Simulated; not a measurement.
# PdCd3N, r2SCAN: a self-consistent calculation at fixed positions

Program: an electronic-structure code (development build), plane waves with its own PAW datasets. The cell is a known structure type with other elements put in, then strained and with its atoms displaced. It was generated, and needn't be a real material.

## Input

Lengths are in Å, energies in eV and positions fractional. Keys for the starting density, mixing and convergence are left out.

```yaml
crystal:
  lattice:
    - [4.524584, 0.000297, -0.000331]
    - [0.000297, 4.522759, -0.000626]
    - [-0.000331, -0.000626, 4.525122]
  atoms:
    - { symbol: Pd, position: [0.000727, 0.009434, 0.987288] }
    - { symbol: Cd, position: [0.989695, 0.542576, 0.451103] }
    - { symbol: Cd, position: [0.461679, 0.947691, 0.506138] }
    - { symbol: Cd, position: [0.485065, 0.53079, 0.034993] }
    - { symbol: "N", position: [0.476569, 0.528155, 0.520813] }
kpoints:
  mp_grid: { grid: [4, 4, 4], shift: [0.5, 0.5, 0.5] }
magnetization:
  spin_polarized: false
scf:
  occupations: { method: gaussian, width: 0.1106 }
  lower_state_search: "off"
hamiltonian:
  pseudopotentials: { kind: paw }
  xc: r2scan
basis:
  ecutwfc: 500
```

## Result

- Free energy: -32172.1255 eV per cell, -6434.4251 eV per atom (its zero depends on the PAW datasets)
- Energy extrapolated to zero smearing: -32172.1138 eV per cell
- Valence electrons: 83
- k-points at the start of the run: 32
- Spin: not polarised

Electrons near each atom are the smooth valence density's integral over a sphere (radii in Å: Pd 1.40, Cd 1.40, N 1.02). The spheres may overlap, only waves up to 11 Å⁻¹ are summed, and the values aren't ionic charges.

| Atom | Electrons |
|---|---|
| Pd 1 | 17.12 |
| Cd 2 | 18.75 |
| Cd 3 | 19.01 |
| Cd 4 | 18.75 |
| N 5 | 4.89 |

Long-wave Fourier components of the smooth valence density, as its integral over the cell times exp(-iG·r), in electrons:

| h k l | d, Å | Re | Im |
|---|---|---|---|
| 0 0 1 | 4.525 | -5.53 | -6.23 |
| 1 0 0 | 4.525 | -5.36 | -5.11 |
| 0 1 0 | 4.523 | -5.89 | 12.7 |
| 1 0 -1 | 3.200 | 2.25 | 2.90 |
| 0 1 -1 | 3.199 | 0.45 | -14.8 |
| 1 0 1 | 3.199 | 2.64 | 0.41 |
| 1 1 0 | 3.199 | 4.30 | -7.00 |
| 1 -1 0 | 3.199 | 1.94 | 2.39 |
| 0 1 1 | 3.199 | 3.49 | 1.35 |
| 1 1 -1 | 2.612 | 39.8 | 0.67 |
| 1 -1 1 | 2.612 | 41.1 | 7.32 |
| 1 -1 -1 | 2.612 | 42.4 | 4.00 |
| 1 1 1 | 2.612 | 41.3 | 4.24 |
| 0 0 2 | 2.263 | 40.0 | 1.51 |

This state isn't known to be the ground state.
